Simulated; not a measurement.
# Zn3Hg3, a composed functional: a self-consistent calculation at fixed positions

Program: an electronic-structure code (development build), plane waves with its own PAW datasets. The cell is a known structure type with other elements put in, at an estimated volume. It was generated, and needn't be a real material.

## Input

Lengths are in Å, energies in eV and positions fractional. Keys for the starting density, mixing and convergence are left out.

```yaml
crystal:
  lattice:
    - [7.218164, 0.0, 0.0]
    - [0.0, 3.005466, 0.0]
    - [-1.268109, 0.0, 4.581962]
  atoms:
    - { symbol: Zn, position: [0.5, 0.5, 0.0] }
    - { symbol: Zn, position: [0.3361, 0.5, 0.2376] }
    - { symbol: Zn, position: [0.6639, 0.5, 0.7624] }
    - { symbol: Hg, position: [0.0, 0.0, 0.0] }
    - { symbol: Hg, position: [0.6696, 0.0, 0.2591] }
    - { symbol: Hg, position: [0.3304, 0.0, 0.7409] }
kpoints:
  mp_grid: { grid: [3, 6, 4], shift: [0.0, 0.5, 0.5] }
magnetization:
  spin_polarized: false
scf:
  occupations: { method: fermi_dirac }
  lower_state_search: "off"
hamiltonian:
  pseudopotentials: { kind: paw }
  xc: { exchange: r2scan, correlation: pbe }
basis:
  ecutwfc: 500
```

## Result

- Free energy: -51440.6339 eV per cell, -8573.4390 eV per atom (its zero depends on the PAW datasets)
- Energy extrapolated to zero smearing: -51440.6008 eV per cell
- Valence electrons: 96
- k-points at the start of the run: 18
- Spin: not polarised

Electrons near each atom are the smooth valence density's integral over a sphere (radii in Å: Zn 1.40, Hg 1.40). The spheres may overlap, only waves up to 11 Å⁻¹ are summed, and the values aren't ionic charges.

| Atom | Electrons |
|---|---|
| Zn 1 | 15.00 |
| Zn 2 | 12.07 |
| Zn 3 | 12.07 |
| Hg 4 | 18.64 |
| Hg 5 | 19.27 |
| Hg 6 | 19.27 |

Long-wave Fourier components of the smooth valence density, as its integral over the cell times exp(-iG·r), in electrons:

| h k l | d, Å | Re | Im |
|---|---|---|---|
| 1 0 0 | 6.957 | -21.9 | 0.00 |
| 0 0 1 | 4.582 | 25.9 | 0.00 |
| 1 0 -1 | 4.404 | -4.66 | 0.00 |
| 2 0 0 | 3.478 | -0.18 | 0.00 |
| 1 0 1 | 3.429 | 13.4 | 0.00 |
| 2 0 -1 | 3.214 | 29.0 | 0.00 |
| 0 1 0 | 3.006 | 12.1 | 0.00 |
| 1 1 0 | 2.759 | 16.7 | 0.00 |
| 1 -1 0 | 2.759 | 16.7 | 0.00 |
| 0 1 1 | 2.513 | 0.60 | 0.00 |
| 0 1 -1 | 2.513 | 0.60 | 0.00 |
| 1 1 -1 | 2.482 | -11.8 | 0.00 |
| 1 -1 -1 | 2.482 | -11.8 | 0.00 |
| 2 0 1 | 2.471 | 13.5 | 0.00 |

This state isn't known to be the ground state.
